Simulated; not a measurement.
# Ag2La2Sb4, LDA: a self-consistent calculation at fixed positions

Program: an electronic-structure code (development build), plane waves with its own PAW datasets. The cell matches entry 1509437 of the Crystallography Open Database, at 1.044 times its volume per atom.

## Input

Lengths are in Å, energies in eV and positions fractional. Keys for the starting density, mixing and convergence are left out.

```yaml
crystal:
  lattice:
    - [4.422164, 0.0, 0.0]
    - [0.0, 4.422164, 0.0]
    - [0.0, 0.0, 10.94331]
  atoms:
    - { symbol: Ag, position: [0.75, 0.25, 0.0] }
    - { symbol: Ag, position: [0.25, 0.75, 0.0] }
    - { symbol: La, position: [0.25, 0.25, 0.7651] }
    - { symbol: La, position: [0.75, 0.75, 0.2349] }
    - { symbol: Sb, position: [0.25, 0.25, 0.322] }
    - { symbol: Sb, position: [0.75, 0.75, 0.678] }
    - { symbol: Sb, position: [0.75, 0.25, 0.5] }
    - { symbol: Sb, position: [0.25, 0.75, 0.5] }
kpoints:
  mp_grid: { grid: [4, 4, 2], shift: [0.0, 0.0, 0.5] }
magnetization:
  spin_polarized: false
scf:
  occupations: { method: fermi_dirac }
  lower_state_search: "off"
hamiltonian:
  pseudopotentials: { kind: paw }
  xc: lda
basis:
  ecutwfc: 420
```

## Result

- Free energy: -52412.1666 eV per cell, -6551.5208 eV per atom (its zero depends on the PAW datasets)
- Energy extrapolated to zero smearing: -52412.0684 eV per cell
- Valence electrons: 120
- k-points at the start of the run: 6
- Spin: not polarised

Electrons near each atom are the smooth valence density's integral over a sphere (radii in Å: Ag 1.40, La 1.40, Sb 1.40). The spheres may overlap, only waves up to 11 Å⁻¹ are summed, and the values aren't ionic charges.

| Atom | Electrons |
|---|---|
| Ag 1 | 17.93 |
| Ag 2 | 17.93 |
| La 3 | 8.20 |
| La 4 | 8.20 |
| Sb 5 | 13.29 |
| Sb 6 | 13.29 |
| Sb 7 | 13.22 |
| Sb 8 | 13.22 |

Long-wave Fourier components of the smooth valence density, as its integral over the cell times exp(-iG·r), in electrons:

| h k l | d, Å | Re | Im |
|---|---|---|---|
| 0 0 1 | 10.943 | -2.36 | 0.00 |
| 0 0 2 | 5.472 | 27.4 | 0.00 |
| 0 1 1 | 4.100 | -7.82 | 0.00 |
| 0 1 -1 | 4.100 | 7.82 | 0.00 |
| 1 0 1 | 4.100 | -7.82 | 0.00 |
| 1 0 -1 | 4.100 | 7.82 | 0.00 |
| 0 0 3 | 3.648 | 25.4 | 0.00 |
| 0 1 2 | 3.439 | 17.2 | 0.00 |
| 0 1 -2 | 3.439 | -17.2 | 0.00 |
| 1 0 2 | 3.439 | 17.2 | 0.00 |
| 1 0 -2 | 3.439 | -17.2 | 0.00 |
| 1 1 0 | 3.127 | 17.5 | 0.00 |
| 1 -1 0 | 3.127 | -17.5 | 0.00 |
| 1 1 1 | 3.007 | 14.5 | 0.00 |

This state isn't known to be the ground state.
